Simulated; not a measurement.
# TeO2Sc2, a composed functional: a self-consistent calculation at fixed positions

Program: an electronic-structure code (development build), plane waves with its own PAW datasets. The cell is a known structure type with other elements put in, then strained and with its atoms displaced. It was generated, and needn't be a real material.

## Input

Lengths are in Å, energies in eV and positions fractional. Keys for the starting density, mixing and convergence are left out.

```yaml
crystal:
  lattice:
    - [-0.017605, 3.620708, 0.009733]
    - [3.454513, -0.017605, -0.009825]
    - [1.733997, 1.786153, -5.589515]
  atoms:
    - { symbol: Te, position: [0.012348, 0.008784, 0.007143] }
    - { symbol: O, position: [0.237541, 0.746401, 0.498274] }
    - { symbol: O, position: [0.751072, 0.246196, 0.503581] }
    - { symbol: Sc, position: [0.35006, 0.352133, 0.318247] }
    - { symbol: Sc, position: [0.650945, 0.674359, 0.675599] }
kpoints:
  mp_grid: { grid: [5, 6, 3], shift: [0.0, 0.0, 0.5] }
magnetization:
  spin_polarized: false
scf:
  occupations: { method: fermi_dirac }
  lower_state_search: "off"
hamiltonian:
  pseudopotentials: { kind: paw }
  xc: { exchange: { b88: 0.84, rpw86: 0.16 }, correlation: lyp }
basis:
  ecutwfc: 420
```

## Result

- Free energy: -12438.2899 eV per cell, -2487.6580 eV per atom (its zero depends on the PAW datasets)
- Energy extrapolated to zero smearing: -12438.2795 eV per cell
- Valence electrons: 50
- k-points at the start of the run: 46
- Spin: not polarised

Electrons near each atom are the smooth valence density's integral over a sphere (radii in Å: Te 1.40, O 0.95, Sc 1.40). The spheres may overlap, only waves up to 11 Å⁻¹ are summed, and the values aren't ionic charges.

| Atom | Electrons |
|---|---|
| Te 1 | 14.42 |
| O 2 | 5.87 |
| O 3 | 5.87 |
| Sc 4 | 10.19 |
| Sc 5 | 10.25 |

Long-wave Fourier components of the smooth valence density, as its integral over the cell times exp(-iG·r), in electrons:

| h k l | d, Å | Re | Im |
|---|---|---|---|
| 0 0 1 | 5.589 | -5.54 | -0.70 |
| 1 0 0 | 3.450 | 2.77 | -0.80 |
| 1 0 1 | 3.439 | 3.26 | -1.43 |
| 0 1 1 | 3.306 | 3.13 | -0.56 |
| 0 1 0 | 3.295 | 3.08 | 0.03 |
| 0 0 2 | 2.795 | 10.1 | -1.20 |
| 1 0 -1 | 2.604 | 19.1 | -0.53 |
| 1 0 2 | 2.590 | 19.8 | -0.95 |
| 0 1 2 | 2.540 | 18.5 | -1.64 |
| 0 1 -1 | 2.526 | 18.6 | -1.19 |
| 1 -1 0 | 2.512 | 10.6 | 0.59 |
| 1 1 1 | 2.487 | 10.4 | -2.52 |
| 1 -1 -1 | 2.298 | 10.9 | 0.07 |
| 1 -1 1 | 2.284 | 9.60 | -0.90 |

This state isn't known to be the ground state.
